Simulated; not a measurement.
# Tl2Hg2, PBE: a self-consistent calculation at fixed positions

Program: an electronic-structure code (development build), plane waves with its own PAW datasets. The cell is a crystal's, with a point defect. It was generated, and needn't be a real material.

## Input

Lengths are in Å, energies in eV and positions fractional. Keys for the starting density, mixing and convergence are left out.

```yaml
crystal:
  lattice:
    - [7.476703, 0.101083, 0.112085]
    - [0.050541, 3.691784, -0.02602]
    - [0.056043, -0.02602, 3.842031]
  atoms:
    - { symbol: Tl, position: [0.234134, 0.635209, 0.446938] }
    - { symbol: Hg, position: [0.799817, 0.404526, 0.397845] }
    - { symbol: Hg, position: [0.051019, 0.043867, 0.069228] }
    - { symbol: Tl, position: [0.476434, 0.08573, 0.001646] }
kpoints:
  mp_grid: { grid: [3, 5, 5], shift: [0.0, 0.5, 0.5] }
magnetization:
  spin_polarized: false
scf:
  occupations: { method: fermi_dirac, width: 0.1331 }
  lower_state_search: "off"
hamiltonian:
  pseudopotentials: { kind: paw }
  xc: pbe
basis:
  ecutwfc: 420
```

## Result

- Free energy: -50513.6776 eV per cell, -12628.4194 eV per atom (its zero depends on the PAW datasets)
- Energy extrapolated to zero smearing: -50513.6431 eV per cell
- Valence electrons: 66
- k-points at the start of the run: 38
- Spin: not polarised

Electrons near each atom are the smooth valence density's integral over a sphere (radii in Å: Tl 1.40, Hg 1.40). The spheres may overlap, only waves up to 11 Å⁻¹ are summed, and the values aren't ionic charges.

| Atom | Electrons |
|---|---|
| Tl 1 | 11.44 |
| Hg 2 | 18.59 |
| Hg 3 | 18.78 |
| Tl 4 | 11.26 |

Long-wave Fourier components of the smooth valence density, as its integral over the cell times exp(-iG·r), in electrons:

| h k l | d, Å | Re | Im |
|---|---|---|---|
| 1 0 0 | 7.472 | 12.8 | -1.47 |
| 0 0 1 | 3.841 | 2.01 | -18.0 |
| 2 0 0 | 3.736 | -0.37 | 0.62 |
| 0 1 0 | 3.691 | 3.61 | -10.1 |
| 1 0 1 | 3.458 | 3.45 | -16.6 |
| 1 0 -1 | 3.375 | -3.42 | -0.02 |
| 1 1 0 | 3.346 | 13.2 | -12.1 |
| 1 -1 0 | 3.273 | -9.17 | -9.18 |
| 2 0 1 | 2.719 | 28.0 | -5.03 |
| 0 1 -1 | 2.680 | 29.9 | -7.28 |
| 2 1 0 | 2.662 | 28.6 | -14.2 |
| 0 1 1 | 2.642 | 22.2 | -2.72 |
| 2 0 -1 | 2.639 | 25.6 | -11.9 |
| 2 -1 0 | 2.590 | 20.5 | -4.87 |

This state isn't known to be the ground state.
